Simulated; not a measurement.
# TbGe2Co2, PBE +U: a self-consistent calculation at fixed positions

Program: an electronic-structure code (development build), plane waves with its own PAW datasets. The cell matches entry 1006161 of the Crystallography Open Database, at 1.006 times its volume per atom.

## Input

Lengths are in Å, energies in eV and positions fractional. Keys for the starting density, mixing and convergence are left out.

```yaml
crystal:
  lattice:
    - [-1.99351375, 1.99351375, 5.06169124]
    - [1.99351375, -1.99351375, 5.06169124]
    - [1.99351375, 1.99351375, -5.06169124]
  atoms:
    - { symbol: Tb, position: [0.0, 0.0, 0.0], spin: 6.0 }
    - { symbol: Ge, position: [0.3725, 0.3725, 0.0] }
    - { symbol: Ge, position: [0.6275, 0.6275, 0.0] }
    - { symbol: Co, position: [0.75, 0.25, 0.5], spin: -3.0 }
    - { symbol: Co, position: [0.25, 0.75, 0.5], spin: 3.0 }
kpoints:
  mp_grid: { grid: [5, 5, 6], shift: [0.0, 0.0, 0.5] }
magnetization:
  spin_polarized: true
scf:
  occupations: { method: fermi_dirac, width: 0.0253 }
hamiltonian:
  pseudopotentials: { kind: paw }
  xc: pbe
  hubbard:
    projectors: all-electron-ortho-atomic
    sites:
      - { species: Co, l: d, u_eff: 2.8 }
      - { species: Tb, l: f, u_eff: 6.53 }
basis:
  ecutwfc: 420
```

## Result

- Free energy: -28784.5851 eV per cell, -5756.9170 eV per atom (its zero depends on the PAW datasets)
- Energy extrapolated to zero smearing: -28784.5835 eV per cell
- Valence electrons: 81
- k-points at the start of the run: 75 (the crystal's symmetry wasn't imposed)
- Spin: collinear
- Total spin moment of the cell: about 6.1 μB

Electrons near each atom are the smooth valence density's integral over a sphere (radii in Å: Tb 1.40, Ge 1.40, Co 1.39). The spheres may overlap, only waves up to 11 Å⁻¹ are summed, and the values aren't ionic charges. The spin moments are the program's own, from other spheres that don't overlap.

| Atom | Electrons | Spin moment, μB |
|---|---|---|
| Tb 1 | 16.70 | 6.08 |
| Ge 2 | 13.41 | -0.01 |
| Ge 3 | 13.41 | -0.01 |
| Co 4 | 16.86 | -1.43 |
| Co 5 | 16.88 | 1.35 |

Long-wave Fourier components of the smooth valence density, as its integral over the cell times exp(-iG·r), in electrons:

| h k l | d, Å | Re | Im |
|---|---|---|---|
| 1 1 -1 | 5.062 | -15.7 | 0.00 |
| 0 1 -1 | 3.710 | -1.74 | -0.01 |
| 0 1 0 | 3.710 | -1.74 | 0.01 |
| 1 0 0 | 3.710 | -1.74 | -0.01 |
| 1 0 -1 | 3.710 | -1.74 | 0.01 |
| 1 -1 0 | 2.819 | 5.07 | 0.00 |
| 0 0 1 | 2.819 | 5.07 | 0.00 |
| 1 2 -2 | 2.576 | 23.1 | 0.00 |
| 1 2 -1 | 2.576 | 23.1 | 0.00 |
| 2 1 -2 | 2.576 | 23.1 | 0.00 |
| 2 1 -1 | 2.576 | 23.1 | 0.00 |
| 2 2 -2 | 2.531 | 15.2 | 0.00 |
| 0 2 -1 | 2.463 | 31.5 | 0.00 |
| 1 1 0 | 2.463 | 31.5 | 0.00 |

This state isn't known to be the ground state. An open f shell has many self-consistent states, and a run often ends in a higher one.
